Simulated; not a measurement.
# Ru4F2As4, a composed functional: a self-consistent calculation at fixed positions

Program: an electronic-structure code (development build), plane waves with its own PAW datasets. The cell is a known structure type with other elements put in, then strained and with its atoms displaced. It was generated, and needn't be a real material.

## Input

Lengths are in Å, energies in eV and positions fractional. Keys for the starting density, mixing and convergence are left out.

```yaml
crystal:
  lattice:
    - [-0.122683, -0.001987, 5.242433]
    - [5.582053, -2.975392, 2.484561]
    - [5.800333, 3.157533, -2.760216]
  atoms:
    - { symbol: Ru, position: [0.309214, 0.03286, 0.660442] }
    - { symbol: Ru, position: [0.673361, 0.978357, 0.307293] }
    - { symbol: Ru, position: [0.150973, 0.681983, 0.030229] }
    - { symbol: Ru, position: [0.828785, 0.31265, 0.980245] }
    - { symbol: F, position: [0.27839, 0.482073, 0.51762] }
    - { symbol: F, position: [0.744862, 0.484647, 0.501467] }
    - { symbol: As, position: [0.32904, 0.749127, 0.429751] }
    - { symbol: As, position: [0.636743, 0.272489, 0.543198] }
    - { symbol: As, position: [0.133926, 0.43984, 0.741344] }
    - { symbol: As, position: [0.835684, 0.5642, 0.259981] }
kpoints:
  mp_grid: { grid: [5, 4, 4], shift: [0.0, 0.0, 0.5] }
magnetization:
  spin_polarized: false
scf:
  occupations: { method: fermi_dirac }
  lower_state_search: "off"
hamiltonian:
  pseudopotentials: { kind: paw }
  xc: { exchange: r2scan, correlation: pbesol }
basis:
  ecutwfc: 500
```

## Result

- Free energy: -44673.1056 eV per cell, -4467.3106 eV per atom (its zero depends on the PAW datasets)
- Energy extrapolated to zero smearing: -44672.8883 eV per cell
- Valence electrons: 138
- k-points at the start of the run: 40
- Spin: not polarised

Electrons near each atom are the smooth valence density's integral over a sphere (radii in Å: Ru 1.40, F 0.96, As 1.40). The spheres may overlap, only waves up to 11 Å⁻¹ are summed, and the values aren't ionic charges.

| Atom | Electrons |
|---|---|
| Ru 1 | 14.66 |
| Ru 2 | 14.65 |
| Ru 3 | 14.65 |
| Ru 4 | 14.63 |
| F 5 | 7.01 |
| F 6 | 7.08 |
| As 7 | 14.32 |
| As 8 | 15.02 |
| As 9 | 14.21 |
| As 10 | 14.19 |

Long-wave Fourier components of the smooth valence density, as its integral over the cell times exp(-iG·r), in electrons:

| h k l | d, Å | Re | Im |
|---|---|---|---|
| 0 1 1 | 5.684 | 20.3 | 0.13 |
| 0 0 1 | 5.467 | -23.5 | -3.45 |
| 0 1 0 | 5.325 | -22.4 | -1.97 |
| 1 0 -1 | 4.846 | 0.83 | 0.82 |
| 1 1 0 | 4.673 | 1.43 | 0.01 |
| 1 0 0 | 3.982 | 2.17 | 0.18 |
| 1 1 -1 | 3.981 | -3.48 | 3.86 |
| 1 0 -2 | 3.351 | 5.39 | -0.79 |
| 1 -1 -1 | 3.286 | -4.91 | 1.97 |
| 0 1 2 | 3.270 | -23.8 | -4.17 |
| 1 1 1 | 3.238 | 2.69 | -0.20 |
| 0 2 1 | 3.179 | -25.9 | -2.13 |
| 1 2 0 | 3.177 | -5.38 | -0.68 |
| 1 -1 -2 | 3.142 | -0.45 | -3.83 |

This state isn't known to be the ground state.
